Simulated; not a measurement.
# B8Os6Sc2, PBE: a self-consistent calculation at fixed positions

Program: an electronic-structure code (development build), plane waves with its own PAW datasets. The cell is strained, with displaced atoms. It was generated, and needn't be a real material.

## Input

Lengths are in Å, energies in eV and positions fractional. Keys for the starting density, mixing and convergence are left out.

```yaml
crystal:
  lattice:
    - [2.904937, -0.001644, 0.002177]
    - [1.455756, -5.82627, 0.017145]
    - [-0.007244, 0.026729, -9.705253]
  atoms:
    - { symbol: B, position: [0.656714, 0.706264, 0.749573] }
    - { symbol: B, position: [0.352556, 0.290268, 0.250582] }
    - { symbol: Os, position: [0.211886, 0.587803, 0.390051] }
    - { symbol: Os, position: [0.804335, 0.399849, 0.886803] }
    - { symbol: Os, position: [0.801043, 0.401901, 0.612391] }
    - { symbol: Os, position: [0.194109, 0.590694, 0.110791] }
    - { symbol: B, position: [0.375372, 0.26848, 0.750584] }
    - { symbol: B, position: [0.614861, 0.738645, 0.251601] }
    - { symbol: Sc, position: [0.50593, 0.000646, 0.000508] }
    - { symbol: Sc, position: [0.481884, 0.005178, 0.49623] }
    - { symbol: B, position: [0.151383, 0.69663, 0.888229] }
    - { symbol: B, position: [0.848212, 0.311086, 0.387343] }
    - { symbol: B, position: [0.87604, 0.30716, 0.111618] }
    - { symbol: B, position: [0.139422, 0.688407, 0.604473] }
    - { symbol: Os, position: [0.015704, 0.982157, 0.748153] }
    - { symbol: Os, position: [0.995082, 0.020143, 0.254364] }
kpoints:
  mp_grid: { grid: [6, 3, 2], shift: [0.5, 0.0, 0.0] }
magnetization:
  spin_polarized: false
scf:
  occupations: { method: fermi_dirac }
  lower_state_search: "off"
hamiltonian:
  pseudopotentials: { kind: paw }
  xc: pbe
basis:
  ecutwfc: 420
```

## Result

- Free energy: -73832.6703 eV per cell, -4614.5419 eV per atom (its zero depends on the PAW datasets)
- Energy extrapolated to zero smearing: -73832.6416 eV per cell
- Valence electrons: 142
- k-points at the start of the run: 18
- Spin: not polarised

Electrons near each atom are the smooth valence density's integral over a sphere (radii in Å: B 1.15, Os 1.40, Sc 1.40). The spheres may overlap, only waves up to 11 Å⁻¹ are summed, and the values aren't ionic charges.

| Atom | Electrons |
|---|---|
| B 1 | 3.36 |
| B 2 | 3.46 |
| Os 3 | 15.50 |
| Os 4 | 15.46 |
| Os 5 | 15.50 |
| Os 6 | 15.42 |
| B 7 | 3.62 |
| B 8 | 3.48 |
| Sc 9 | 9.89 |
| Sc 10 | 9.93 |
| B 11 | 3.21 |
| B 12 | 3.37 |
| B 13 | 3.28 |
| B 14 | 3.25 |
| Os 15 | 15.53 |
| Os 16 | 15.61 |

Long-wave Fourier components of the smooth valence density, as its integral over the cell times exp(-iG·r), in electrons:

| h k l | d, Å | Re | Im |
|---|---|---|---|
| 0 0 1 | 9.705 | -0.80 | -0.02 |
| 0 1 0 | 5.825 | -4.75 | -1.94 |
| 0 1 -1 | 5.007 | -10.3 | 0.21 |
| 0 1 1 | 4.983 | 10.1 | 0.29 |
| 0 0 2 | 4.853 | -6.81 | 0.87 |
| 0 1 -2 | 3.739 | -12.4 | -0.44 |
| 0 1 2 | 3.718 | -11.6 | 0.91 |
| 0 0 3 | 3.235 | 0.79 | -0.93 |
| 0 2 0 | 2.913 | 34.0 | 0.24 |
| 0 1 -3 | 2.835 | -13.1 | -0.43 |
| 0 1 3 | 2.822 | 15.3 | 0.38 |
| 1 1 0 | 2.819 | 13.8 | -0.91 |
| 1 0 0 | 2.818 | 15.5 | -1.32 |
| 0 2 -1 | 2.794 | 20.5 | 1.62 |

This state isn't known to be the ground state.
